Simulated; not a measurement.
# F12Pd4, r2SCAN: a self-consistent calculation at fixed positions

Program: an electronic-structure code (development build), plane waves with its own PAW datasets. The cell is a known structure type with other elements put in, at an estimated volume. It was generated, and needn't be a real material.

## Input

Lengths are in Å, energies in eV and positions fractional. Keys for the starting density, mixing and convergence are left out.

```yaml
crystal:
  lattice:
    - [8.417362, 0.0, 0.0]
    - [0.0, 4.484028, 0.0]
    - [0.0, 0.0, 4.85978]
  atoms:
    - { symbol: F, position: [0.599, 0.25, 0.595] }
    - { symbol: F, position: [0.901, 0.25, 0.595] }
    - { symbol: F, position: [0.099, 0.75, 0.405] }
    - { symbol: F, position: [0.401, 0.75, 0.405] }
    - { symbol: Pd, position: [0.25, 0.01634, 0.2555] }
    - { symbol: Pd, position: [0.25, 0.48366, 0.2555] }
    - { symbol: Pd, position: [0.75, 0.98366, 0.7445] }
    - { symbol: Pd, position: [0.75, 0.51634, 0.7445] }
    - { symbol: F, position: [0.4079, 0.25, 0.0988] }
    - { symbol: F, position: [0.0921, 0.25, 0.0988] }
    - { symbol: F, position: [0.9079, 0.75, 0.9012] }
    - { symbol: F, position: [0.5921, 0.75, 0.9012] }
    - { symbol: F, position: [0.25, 0.25, 0.5688] }
    - { symbol: F, position: [0.75, 0.75, 0.4312] }
    - { symbol: F, position: [0.25, 0.75, 0.9536] }
    - { symbol: F, position: [0.75, 0.25, 0.0464] }
kpoints:
  mp_grid: { grid: [2, 4, 4], shift: [0.0, 0.0, 0.0] }
magnetization:
  spin_polarized: false
scf:
  occupations: { method: fermi_dirac, width: 0.0442 }
  lower_state_search: "off"
hamiltonian:
  pseudopotentials: { kind: paw }
  xc: r2scan
basis:
  ecutwfc: 500
```

## Result

- Free energy: -37628.9020 eV per cell, -2351.8064 eV per atom (its zero depends on the PAW datasets)
- Energy extrapolated to zero smearing: -37628.8009 eV per cell
- Valence electrons: 156
- k-points at the start of the run: 18
- Spin: not polarised

Electrons near each atom are the smooth valence density's integral over a sphere (radii in Å: F 0.96, Pd 1.40). The spheres may overlap, only waves up to 11 Å⁻¹ are summed, and the values aren't ionic charges.

| Atom | Electrons |
|---|---|
| F 1 | 6.82 |
| F 2 | 6.82 |
| F 3 | 6.82 |
| F 4 | 6.82 |
| Pd 5 | 19.41 |
| Pd 6 | 19.41 |
| Pd 7 | 19.41 |
| Pd 8 | 19.41 |
| F 9 | 6.85 |
| F 10 | 6.85 |
| F 11 | 6.85 |
| F 12 | 6.85 |
| F 13 | 6.85 |
| F 14 | 6.85 |
| F 15 | 6.81 |
| F 16 | 6.81 |

Long-wave Fourier components of the smooth valence density, as the integral over the cell of the density times exp(-iG·r), in electrons:

| h k l | d, Å | Re | Im |
|---|---|---|---|
| 0 0 1 | 4.860 | -1.76 | 0.00 |
| 1 0 1 | 4.209 | -62.9 | 0.00 |
| 1 0 -1 | 4.209 | 62.9 | 0.00 |
| 2 0 0 | 4.209 | -62.5 | 0.00 |
| 1 1 0 | 3.958 | -4.66 | 0.00 |
| 1 -1 0 | 3.958 | 4.66 | 0.00 |
| 0 1 1 | 3.296 | -4.02 | 0.00 |
| 0 1 -1 | 3.296 | 4.02 | 0.00 |
| 2 0 1 | 3.182 | 2.45 | 0.00 |
| 2 0 -1 | 3.182 | 2.45 | 0.00 |
| 1 1 1 | 3.069 | 0.29 | 0.00 |
| 1 1 -1 | 3.069 | 0.29 | 0.00 |
| 1 -1 1 | 3.069 | -0.29 | 0.00 |
| 1 -1 -1 | 3.069 | -0.29 | 0.00 |

This state isn't known to be the ground state.
